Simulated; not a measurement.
# NS2Cl6Sb, PBE: a self-consistent calculation at fixed positions

Program: an electronic-structure code (development build), plane waves with its own PAW datasets. The cell is strained, with displaced atoms. It was generated, and needn't be a real material.

## Input

Lengths are in Å, energies in eV and positions fractional. Keys for the starting density, mixing and convergence are left out.

```yaml
crystal:
  lattice:
    - [0.012475, -0.000409, 7.330862]
    - [4.807642, -4.123049, 3.673866]
    - [4.787058, 4.113596, -3.657458]
  atoms:
    - { symbol: "N", position: [0.000146, 0.498546, 0.481374] }
    - { symbol: S, position: [0.171037, 0.322172, 0.685611] }
    - { symbol: S, position: [0.814815, 0.684534, 0.324815] }
    - { symbol: Cl, position: [0.304378, 0.716894, 0.303061] }
    - { symbol: Cl, position: [0.712755, 0.289355, 0.713009] }
    - { symbol: Sb, position: [0.008273, 0.990049, 0.999659] }
    - { symbol: Cl, position: [0.235028, 0.178326, 0.163835] }
    - { symbol: Cl, position: [0.222593, 0.833037, 0.806955] }
    - { symbol: Cl, position: [0.751447, 0.168964, 0.183896] }
    - { symbol: Cl, position: [0.78073, 0.819988, 0.826936] }
kpoints:
  mp_grid: { grid: [4, 3, 3], shift: [0.0, 0.0, 0.5] }
magnetization:
  spin_polarized: false
scf:
  occupations: { method: fermi_dirac }
  lower_state_search: "off"
hamiltonian:
  pseudopotentials: { kind: paw }
  xc: pbe
basis:
  ecutwfc: 420
```

## Result

- Free energy: -15152.3559 eV per cell, -1515.2356 eV per atom (its zero depends on the PAW datasets)
- Energy extrapolated to zero smearing: -15152.3556 eV per cell
- Valence electrons: 74
- k-points at the start of the run: 19
- Spin: not polarised

Electrons near each atom are the smooth valence density's integral over a sphere (radii in Å: N 1.02, S 1.32, Cl 1.28, Sb 1.40). The spheres may overlap, only waves up to 11 Å⁻¹ are summed, and the values aren't ionic charges.

| Atom | Electrons |
|---|---|
| N 1 | 5.42 |
| S 2 | 5.56 |
| S 3 | 6.07 |
| Cl 4 | 6.19 |
| Cl 5 | 6.18 |
| Sb 6 | 13.13 |
| Cl 7 | 6.17 |
| Cl 8 | 6.20 |
| Cl 9 | 6.13 |
| Cl 10 | 6.22 |

Long-wave Fourier components of the smooth valence density, as its integral over the cell times exp(-iG·r), in electrons:

| h k l | d, Å | Re | Im |
|---|---|---|---|
| 0 1 0 | 6.256 | 12.6 | 0.75 |
| 0 0 1 | 6.243 | 11.3 | 0.15 |
| 1 1 0 | 5.835 | 11.4 | 0.27 |
| 1 0 -1 | 5.816 | 11.0 | -2.29 |
| 1 1 -1 | 5.476 | 18.0 | -0.15 |
| 1 0 0 | 5.476 | 19.8 | -0.29 |
| 0 1 1 | 4.797 | 21.5 | -0.28 |
| 0 1 -1 | 4.118 | 20.5 | -0.56 |
| 2 1 -1 | 3.665 | 11.4 | -0.97 |
| 1 2 0 | 3.615 | 14.2 | 1.68 |
| 1 1 1 | 3.611 | 12.0 | 1.67 |
| 1 -1 -1 | 3.606 | 13.2 | -2.32 |
| 1 0 -2 | 3.602 | 13.7 | -2.08 |
| 1 2 -1 | 3.366 | 2.20 | 2.20 |

This state isn't known to be the ground state.
